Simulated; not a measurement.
# Pb2I4, PBE: a self-consistent calculation at fixed positions

Program: an electronic-structure code (development build), plane waves with its own PAW datasets. The cell is a known structure type with other elements put in, at an estimated volume. It was generated, and needn't be a real material.

## Input

Lengths are in Å, energies in eV and positions fractional. Keys for the starting density, mixing and convergence are left out.

```yaml
crystal:
  lattice:
    - [4.413199, 0.0, 0.0]
    - [0.0, 4.413199, 0.0]
    - [0.0, 0.0, 12.519426]
  atoms:
    - { symbol: Pb, position: [0.0, 0.0, 0.0] }
    - { symbol: Pb, position: [0.5, 0.5, 0.5] }
    - { symbol: I, position: [0.0, 0.5, 0.136] }
    - { symbol: I, position: [0.0, 0.5, 0.636] }
    - { symbol: I, position: [0.5, 0.0, 0.364] }
    - { symbol: I, position: [0.5, 0.0, 0.864] }
kpoints:
  mp_grid: { grid: [4, 4, 2], shift: [0.5, 0.5, 0.0] }
magnetization:
  spin_polarized: false
scf:
  occupations: { method: fermi_dirac }
  lower_state_search: "off"
hamiltonian:
  pseudopotentials: { kind: paw }
  xc: pbe
basis:
  ecutwfc: 420
```

## Result

- Free energy: -53864.6290 eV per cell, -8977.4382 eV per atom (its zero depends on the PAW datasets)
- Energy extrapolated to zero smearing: -53864.6289 eV per cell
- Valence electrons: 96
- k-points at the start of the run: 6
- Spin: not polarised

Electrons near each atom are the smooth valence density's integral over a sphere (radii in Å: Pb 1.40, I 1.40). The spheres may overlap, only waves up to 11 Å⁻¹ are summed, and the values aren't ionic charges.

| Atom | Electrons |
|---|---|
| Pb 1 | 12.17 |
| Pb 2 | 12.17 |
| I 3 | 15.20 |
| I 4 | 15.20 |
| I 5 | 15.20 |
| I 6 | 15.20 |

Long-wave Fourier components of the smooth valence density, as its integral over the cell times exp(-iG·r), in electrons:

| h k l | d, Å | Re | Im |
|---|---|---|---|
| 0 0 2 | 6.260 | 15.2 | 0.00 |
| 0 1 1 | 4.162 | 19.4 | 0.00 |
| 0 1 -1 | 4.162 | 19.4 | 0.00 |
| 1 0 1 | 4.162 | 19.4 | 0.00 |
| 1 0 -1 | 4.162 | 19.4 | 0.00 |
| 0 1 2 | 3.607 | 0.00 | 46.3 |
| 0 1 -2 | 3.607 | 0.00 | -46.3 |
| 1 0 2 | 3.607 | 0.00 | -46.3 |
| 1 0 -2 | 3.607 | 0.00 | 46.3 |
| 0 0 4 | 3.130 | -24.8 | 0.00 |
| 1 1 0 | 3.121 | -26.2 | 0.00 |
| 1 -1 0 | 3.121 | -26.2 | 0.00 |
| 0 1 3 | 3.032 | 15.2 | 0.00 |
| 0 1 -3 | 3.032 | 15.2 | 0.00 |

This state isn't known to be the ground state.
